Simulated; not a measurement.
# Pr2Sr4, a composed functional: a self-consistent calculation at fixed positions

Program: an electronic-structure code (development build), plane waves with its own PAW datasets. The cell is a known structure type with other elements put in, at an estimated volume. It was generated, and needn't be a real material.

## Input

Lengths are in Å, energies in eV and positions fractional. Keys for the starting density, mixing and convergence are left out.

```yaml
crystal:
  lattice:
    - [0.0, 4.7011, 4.7011]
    - [4.7011, 0.0, 4.7011]
    - [4.7011, 4.7011, 0.0]
  atoms:
    - { symbol: Pr, position: [0.0, 0.0, 0.0] }
    - { symbol: Pr, position: [0.25, 0.25, 0.25] }
    - { symbol: Sr, position: [0.625, 0.625, 0.625] }
    - { symbol: Sr, position: [0.125, 0.625, 0.625] }
    - { symbol: Sr, position: [0.625, 0.625, 0.125] }
    - { symbol: Sr, position: [0.625, 0.125, 0.625] }
kpoints:
  mp_grid: { grid: [4, 4, 4], shift: [0.0, 0.0, 0.0] }
magnetization:
  spin_polarized: false
scf:
  occupations: { method: fermi_dirac }
  lower_state_search: "off"
hamiltonian:
  pseudopotentials: { kind: paw }
  xc: { exchange: { b88: 0.5, rpw86: 0.5 }, correlation: lyp }
basis:
  ecutwfc: 420
```

## Result

- Free energy: -28210.4609 eV per cell, -4701.7435 eV per atom (its zero depends on the PAW datasets)
- Energy extrapolated to zero smearing: -28209.8452 eV per cell
- Valence electrons: 66
- k-points at the start of the run: 8
- Spin: not polarised

Electrons near each atom are the smooth valence density's integral over a sphere (radii in Å: Pr 1.40, Sr 1.40). The spheres may overlap, only waves up to 11 Å⁻¹ are summed, and the values aren't ionic charges.

| Atom | Electrons |
|---|---|
| Pr 1 | 10.43 |
| Pr 2 | 10.43 |
| Sr 3 | 8.25 |
| Sr 4 | 8.25 |
| Sr 5 | 8.25 |
| Sr 6 | 8.25 |

Long-wave Fourier components of the smooth valence density, as its integral over the cell times exp(-iG·r), in electrons:

| h k l | d, Å | Re | Im |
|---|---|---|---|
| 0 0 1 | 5.428 | -0.94 | 0.94 |
| 0 1 0 | 5.428 | -0.94 | 0.94 |
| 1 0 0 | 5.428 | -0.94 | 0.94 |
| 1 1 1 | 5.428 | -0.94 | -0.94 |
| 0 1 -1 | 3.324 | 12.8 | 0.00 |
| 1 0 -1 | 3.324 | 12.8 | 0.00 |
| 1 1 2 | 3.324 | 12.8 | 0.00 |
| 1 2 1 | 3.324 | 12.8 | 0.00 |
| 1 -1 0 | 3.324 | 12.8 | 0.00 |
| 2 1 1 | 3.324 | 12.8 | 0.00 |
| 0 1 2 | 2.835 | 11.2 | 11.2 |
| 0 2 1 | 2.835 | 11.2 | 11.2 |
| 1 0 2 | 2.835 | 11.2 | 11.2 |
| 1 1 -1 | 2.835 | 11.2 | -11.2 |

This state isn't known to be the ground state.
